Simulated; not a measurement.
# As2Zr2Ag2, r2SCANh: a self-consistent calculation at fixed positions

Program: an electronic-structure code (development build), plane waves with its own PAW datasets. The cell is a known structure type with other elements put in, then strained and with its atoms displaced. It was generated, and needn't be a real material.

## Input

Lengths are in Å, energies in eV and positions fractional. Keys for the starting density, mixing and convergence are left out.

```yaml
crystal:
  lattice:
    - [4.189548, 0.045152, -0.013571]
    - [-2.055671, 3.746136, 0.080017]
    - [-0.025333, 0.157842, 7.991795]
  atoms:
    - { symbol: As, position: [0.334124, 0.654733, 0.255121] }
    - { symbol: As, position: [0.661315, 0.335203, 0.758552] }
    - { symbol: Zr, position: [0.991869, 0.997254, 0.997354] }
    - { symbol: Zr, position: [0.004789, 0.99659, 0.501357] }
    - { symbol: Ag, position: [0.338318, 0.663523, 0.759368] }
    - { symbol: Ag, position: [0.653154, 0.316255, 0.250867] }
kpoints:
  mp_grid: { grid: [3, 3, 2], shift: [0, 0, 0] }
magnetization:
  spin_polarized: false
scf:
  occupations: { method: fermi_dirac }
hamiltonian:
  pseudopotentials: { kind: paw }
  xc: r2scanh
basis:
  ecutwfc: 500
```

## Result

The hybrid ran on the mesh above. Its free energy and density were then corrected to a 5×5×3 mesh, by adding the change that an r2SCAN run showed between the two meshes.

- Free energy: -33326.4574 eV per cell, -5554.4096 eV per atom (its zero depends on the PAW datasets)
- Valence electrons: 92
- k-points at the start of the run: 10
- Spin: not polarised

Electrons near each atom are the smooth valence density's integral over a sphere (radii in Å: As 1.40, Zr 1.40, Ag 1.40). The spheres may overlap, only waves up to 11 Å⁻¹ are summed, and the values aren't ionic charges.

| Atom | Electrons |
|---|---|
| As 1 | 14.26 |
| As 2 | 14.28 |
| Zr 3 | 9.72 |
| Zr 4 | 9.70 |
| Ag 5 | 18.41 |
| Ag 6 | 18.40 |

Long-wave Fourier components of the smooth valence density, as its integral over the cell times exp(-iG·r), in electrons:

| h k l | d, Å | Re | Im |
|---|---|---|---|
| 0 0 1 | 7.987 | 1.26 | 0.23 |
| 0 0 2 | 3.994 | -37.7 | 4.07 |
| 0 1 0 | 3.766 | -11.1 | -0.96 |
| 1 0 0 | 3.694 | -13.2 | -0.45 |
| 1 -1 0 | 3.628 | -9.85 | 0.57 |
| 0 1 1 | 3.459 | -6.57 | -0.84 |
| 1 0 1 | 3.370 | 3.78 | 1.13 |
| 0 1 -1 | 3.356 | 5.46 | 0.71 |
| 1 0 -1 | 3.337 | -4.75 | 0.05 |
| 1 -1 -1 | 3.335 | 4.01 | -0.20 |
| 1 -1 1 | 3.272 | -4.79 | 1.22 |
| 0 1 2 | 2.795 | 31.2 | -0.28 |
| 1 0 2 | 2.730 | 33.5 | -0.99 |
| 1 -1 -2 | 2.719 | 30.6 | 0.71 |

This state isn't known to be the ground state.
